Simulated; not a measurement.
# NaBa2ReF6, r2SCAN: a self-consistent calculation at fixed positions

Program: an electronic-structure code (development build), plane waves with its own PAW datasets. The cell is a known structure type with other elements put in, at an estimated volume. It was generated, and needn't be a real material.

## Input

Lengths are in Å, energies in eV and positions fractional. Keys for the starting density, mixing and convergence are left out.

```yaml
crystal:
  lattice:
    - [0.0, 4.34292, 4.34292]
    - [4.34292, 0.0, 4.34292]
    - [4.34292, 4.34292, 0.0]
  atoms:
    - { symbol: Na, position: [0.5, 0.5, 0.5] }
    - { symbol: Ba, position: [0.25, 0.25, 0.25] }
    - { symbol: Ba, position: [0.75, 0.75, 0.75] }
    - { symbol: Re, position: [0.0, 0.0, 0.0] }
    - { symbol: F, position: [0.776, 0.224, 0.224] }
    - { symbol: F, position: [0.224, 0.776, 0.224] }
    - { symbol: F, position: [0.224, 0.776, 0.776] }
    - { symbol: F, position: [0.776, 0.224, 0.776] }
    - { symbol: F, position: [0.224, 0.224, 0.776] }
    - { symbol: F, position: [0.776, 0.776, 0.224] }
kpoints:
  mp_grid: { grid: [4, 4, 4], shift: [0.0, 0.0, 0.0] }
magnetization:
  spin_polarized: false
scf:
  occupations: { method: tetrahedron }
  lower_state_search: "off"
hamiltonian:
  pseudopotentials: { kind: paw }
  xc: r2scan
basis:
  ecutwfc: 500
```

## Result

- Free energy: -29162.4038 eV per cell, -2916.2404 eV per atom (its zero depends on the PAW datasets)
- Valence electrons: 86
- k-points at the start of the run: 8
- Spin: not polarised

Electrons near each atom are the smooth valence density's integral over a sphere (radii in Å: Na 1.40, Ba 1.40, Re 1.40, F 0.96). The spheres may overlap, only waves up to 11 Å⁻¹ are summed, and the values aren't ionic charges.

| Atom | Electrons |
|---|---|
| Na 1 | 8.32 |
| Ba 2 | 7.33 |
| Ba 3 | 7.33 |
| Re 4 | 14.80 |
| F 5 | 6.79 |
| F 6 | 6.79 |
| F 7 | 6.79 |
| F 8 | 6.79 |
| F 9 | 6.79 |
| F 10 | 6.79 |

Long-wave Fourier components of the smooth valence density, as its integral over the cell times exp(-iG·r), in electrons:

| h k l | d, Å | Re | Im |
|---|---|---|---|
| 0 0 1 | 5.015 | 10.4 | 0.00 |
| 0 1 0 | 5.015 | 10.4 | 0.00 |
| 1 0 0 | 5.015 | 10.4 | 0.00 |
| 1 1 1 | 5.015 | 10.4 | 0.00 |
| 0 1 1 | 4.343 | 20.6 | 0.00 |
| 1 0 1 | 4.343 | 20.6 | 0.00 |
| 1 1 0 | 4.343 | 20.6 | 0.00 |
| 0 1 -1 | 3.071 | 12.4 | 0.00 |
| 1 0 -1 | 3.071 | 12.4 | 0.00 |
| 1 1 2 | 3.071 | 12.4 | 0.00 |
| 1 -1 0 | 3.071 | 12.4 | 0.00 |
| 1 2 1 | 3.071 | 12.4 | 0.00 |
| 2 1 1 | 3.071 | 12.4 | 0.00 |
| 1 1 -1 | 2.619 | -0.59 | 0.00 |

This state isn't known to be the ground state.
